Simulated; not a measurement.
# Nd2NO3Al, revPBE: a self-consistent calculation at fixed positions

Program: an electronic-structure code (development build), plane waves with its own PAW datasets. The cell matches entry 1530349 of the Crystallography Open Database, at 0.982 times its volume per atom.

## Input

Lengths are in Å, energies in eV and positions fractional. Keys for the starting density, mixing and convergence are left out.

```yaml
crystal:
  lattice:
    - [0.0, 3.68268, 0.0]
    - [3.68268, 0.0, 0.0]
    - [1.84134, 1.84134, -6.227981]
  atoms:
    - { symbol: Nd, position: [0.6517, 0.6517, 0.6966] }
    - { symbol: "N", position: [0.17, 0.17, 0.66] }
    - { symbol: O, position: [0.5086, 0.0086, 0.9828] }
    - { symbol: O, position: [0.0086, 0.5086, 0.9828] }
    - { symbol: Al, position: [0.0, 0.0, 0.0] }
    - { symbol: O, position: [0.8335, 0.8335, 0.333] }
    - { symbol: Nd, position: [0.3649, 0.3649, 0.2702] }
kpoints:
  mp_grid: { grid: [5, 5, 3], shift: [0.5, 0.5, 0.0] }
magnetization:
  spin_polarized: false
scf:
  occupations: { method: fermi_dirac }
  lower_state_search: "off"
hamiltonian:
  pseudopotentials: { kind: paw }
  xc: revpbe
basis:
  ecutwfc: 420
```

## Result

- Free energy: -17314.6444 eV per cell, -2473.5206 eV per atom (its zero depends on the PAW datasets)
- Energy extrapolated to zero smearing: -17314.1172 eV per cell
- Valence electrons: 54
- k-points at the start of the run: 24
- Spin: not polarised

Electrons near each atom are the smooth valence density's integral over a sphere (radii in Å: Nd 1.40, N 1.02, O 0.95, Al 1.40). The spheres may overlap, only waves up to 11 Å⁻¹ are summed, and the values aren't ionic charges.

| Atom | Electrons |
|---|---|
| Nd 1 | 11.60 |
| N 2 | 4.79 |
| O 3 | 5.85 |
| O 4 | 5.85 |
| Al 5 | 4.06 |
| O 6 | 5.69 |
| Nd 7 | 11.60 |

Long-wave Fourier components of the smooth valence density, as its integral over the cell times exp(-iG·r), in electrons:

| h k l | d, Å | Re | Im |
|---|---|---|---|
| 0 0 1 | 6.228 | 2.71 | -0.20 |
| 0 1 0 | 3.532 | -4.59 | 1.27 |
| 0 1 1 | 3.532 | -4.59 | -1.27 |
| 1 0 0 | 3.532 | -4.59 | 1.27 |
| 1 0 1 | 3.532 | -4.59 | -1.27 |
| 0 0 2 | 3.114 | -6.25 | 0.09 |
| 0 1 2 | 2.755 | 3.29 | 1.44 |
| 0 1 -1 | 2.755 | 3.29 | -1.44 |
| 1 0 2 | 2.755 | 3.29 | 1.44 |
| 1 0 -1 | 2.755 | 3.29 | -1.44 |
| 1 1 1 | 2.604 | 9.94 | 0.00 |
| 1 -1 0 | 2.604 | 9.94 | 0.00 |
| 1 1 0 | 2.402 | -13.0 | 2.03 |
| 1 1 2 | 2.402 | -13.0 | -2.03 |

This state isn't known to be the ground state.
